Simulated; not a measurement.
# NCPH4, HSE06: a self-consistent calculation at fixed positions

Program: an electronic-structure code (development build), plane waves with its own PAW datasets. The system is an isolated atom, molecule or cluster in a periodic box.

## Input

Lengths are in Å, energies in eV and positions fractional. Keys for the starting density, mixing and convergence are left out.

```yaml
crystal:
  lattice:
    - [11.553327, 0.0, 0.0]
    - [0.0, 11.170144, 0.0]
    - [0.0, 0.0, 10.310712]
  atoms:
    - { symbol: "N", position: [0.558849051, 0.5826171, 0.53036615] }
    - { symbol: C, position: [0.553823233, 0.461262896, 0.470589613] }
    - { symbol: P, position: [0.446049913, 0.373588551, 0.507226743] }
    - { symbol: H, position: [0.493993041, 0.626411449, 0.486476165] }
    - { symbol: H, position: [0.638802051, 0.618735616, 0.490491248] }
    - { symbol: H, position: [0.6220119, 0.429676727, 0.404728422] }
    - { symbol: H, position: [0.361197949, 0.419655469, 0.595271578] }
kpoints:
  mp_grid: { grid: [1, 1, 1], shift: [0, 0, 0] }
magnetization:
  spin_polarized: false
scf:
  occupations: { method: fermi_dirac, width: 0.0169 }
hamiltonian:
  pseudopotentials: { kind: paw }
  xc: hse06
basis:
  ecutwfc: 420
```

## Result

- Free energy: -1453.1040 eV per cell, -207.5863 eV per atom (its zero depends on the PAW datasets)
- Valence electrons: 18
- k-points at the start of the run: 1
- Spin: not polarised

Electrons near each atom are the smooth valence density's integral over a sphere (radii in Å: N 1.02, C 1.06, P 1.39, H 0.66). The spheres may overlap, only waves up to 11 Å⁻¹ are summed, and the values aren't ionic charges.

| Atom | Electrons |
|---|---|
| N 1 | 5.36 |
| C 2 | 4.40 |
| P 3 | 5.16 |
| H 4 | 0.99 |
| H 5 | 0.85 |
| H 6 | 0.85 |
| H 7 | 0.73 |

Long-wave Fourier components of the smooth valence density, as its integral over the cell times exp(-iG·r), in electrons:

| h k l | d, Å | Re | Im |
|---|---|---|---|
| 1 0 0 | 11.553 | -15.6 | 2.05 |
| 0 1 0 | 11.170 | -14.2 | -1.50 |
| 0 0 1 | 10.311 | -16.5 | 0.40 |
| 1 1 0 | 8.030 | 10.2 | -0.91 |
| 1 -1 0 | 8.030 | 14.4 | -3.28 |
| 1 0 1 | 7.693 | 14.9 | -2.31 |
| 1 0 -1 | 7.693 | 13.7 | -1.68 |
| 0 1 1 | 7.576 | 12.6 | 0.93 |
| 0 1 -1 | 7.576 | 13.5 | 1.43 |
| 1 1 1 | 6.336 | -9.47 | 0.75 |
| 1 1 -1 | 6.336 | -9.25 | 1.41 |
| 1 -1 1 | 6.336 | -14.3 | 3.65 |
| 1 -1 -1 | 6.336 | -12.3 | 2.26 |
| 2 0 0 | 5.777 | 9.75 | -3.58 |

This state isn't known to be the ground state.
